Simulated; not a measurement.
# Cs2PtCl6, PBE: a self-consistent calculation at fixed positions

Program: an electronic-structure code (development build), plane waves with its own PAW datasets. The cell matches entry 1010402 of the Crystallography Open Database, at 1.030 times its volume per atom.

## Input

Lengths are in Å, energies in eV and positions fractional. Keys for the starting density, mixing and convergence are left out.

```yaml
crystal:
  lattice:
    - [0.0, 5.142409, 5.142409]
    - [5.142409, 0.0, 5.142409]
    - [5.142409, 5.142409, 0.0]
  atoms:
    - { symbol: Cs, position: [0.25, 0.25, 0.25] }
    - { symbol: Cs, position: [0.75, 0.75, 0.75] }
    - { symbol: Pt, position: [0.0, 0.0, 0.0] }
    - { symbol: Cl, position: [0.76, 0.24, 0.24] }
    - { symbol: Cl, position: [0.24, 0.76, 0.24] }
    - { symbol: Cl, position: [0.24, 0.76, 0.76] }
    - { symbol: Cl, position: [0.76, 0.24, 0.76] }
    - { symbol: Cl, position: [0.24, 0.24, 0.76] }
    - { symbol: Cl, position: [0.76, 0.76, 0.24] }
kpoints:
  mp_grid: { grid: [3, 3, 3], shift: [0.0, 0.0, 0.0] }
magnetization:
  spin_polarized: false
scf:
  occupations: { method: gaussian, width: 0.0914 }
  lower_state_search: "off"
hamiltonian:
  pseudopotentials: { kind: paw }
  xc: pbe
basis:
  ecutwfc: 420
```

## Result

- Free energy: -30352.5168 eV per cell, -3372.5019 eV per atom (its zero depends on the PAW datasets)
- Energy extrapolated to zero smearing: -30352.5168 eV per cell
- Valence electrons: 78
- k-points at the start of the run: 4
- Spin: not polarised

Electrons near each atom are the smooth valence density's integral over a sphere (radii in Å: Cs 1.40, Pt 1.40, Cl 1.28). The spheres may overlap, only waves up to 11 Å⁻¹ are summed, and the values aren't ionic charges.

| Atom | Electrons |
|---|---|
| Cs 1 | 6.69 |
| Cs 2 | 6.69 |
| Pt 3 | 16.71 |
| Cl 4 | 6.15 |
| Cl 5 | 6.15 |
| Cl 6 | 6.15 |
| Cl 7 | 6.15 |
| Cl 8 | 6.15 |
| Cl 9 | 6.15 |

Long-wave Fourier components of the smooth valence density, as its integral over the cell times exp(-iG·r), in electrons:

| h k l | d, Å | Re | Im |
|---|---|---|---|
| 0 0 1 | 5.938 | 17.7 | 0.00 |
| 0 1 0 | 5.938 | 17.7 | 0.00 |
| 1 0 0 | 5.938 | 17.7 | 0.00 |
| 1 1 1 | 5.938 | 17.7 | 0.00 |
| 0 1 1 | 5.142 | 14.0 | 0.00 |
| 1 0 1 | 5.142 | 14.0 | 0.00 |
| 1 1 0 | 5.142 | 14.0 | 0.00 |
| 0 1 -1 | 3.636 | 11.9 | 0.00 |
| 1 0 -1 | 3.636 | 11.9 | 0.00 |
| 1 1 2 | 3.636 | 11.9 | 0.00 |
| 1 2 1 | 3.636 | 11.9 | 0.00 |
| 1 -1 0 | 3.636 | 11.9 | 0.00 |
| 2 1 1 | 3.636 | 11.9 | 0.00 |
| 0 1 2 | 3.101 | 10.5 | 0.00 |

This state isn't known to be the ground state.
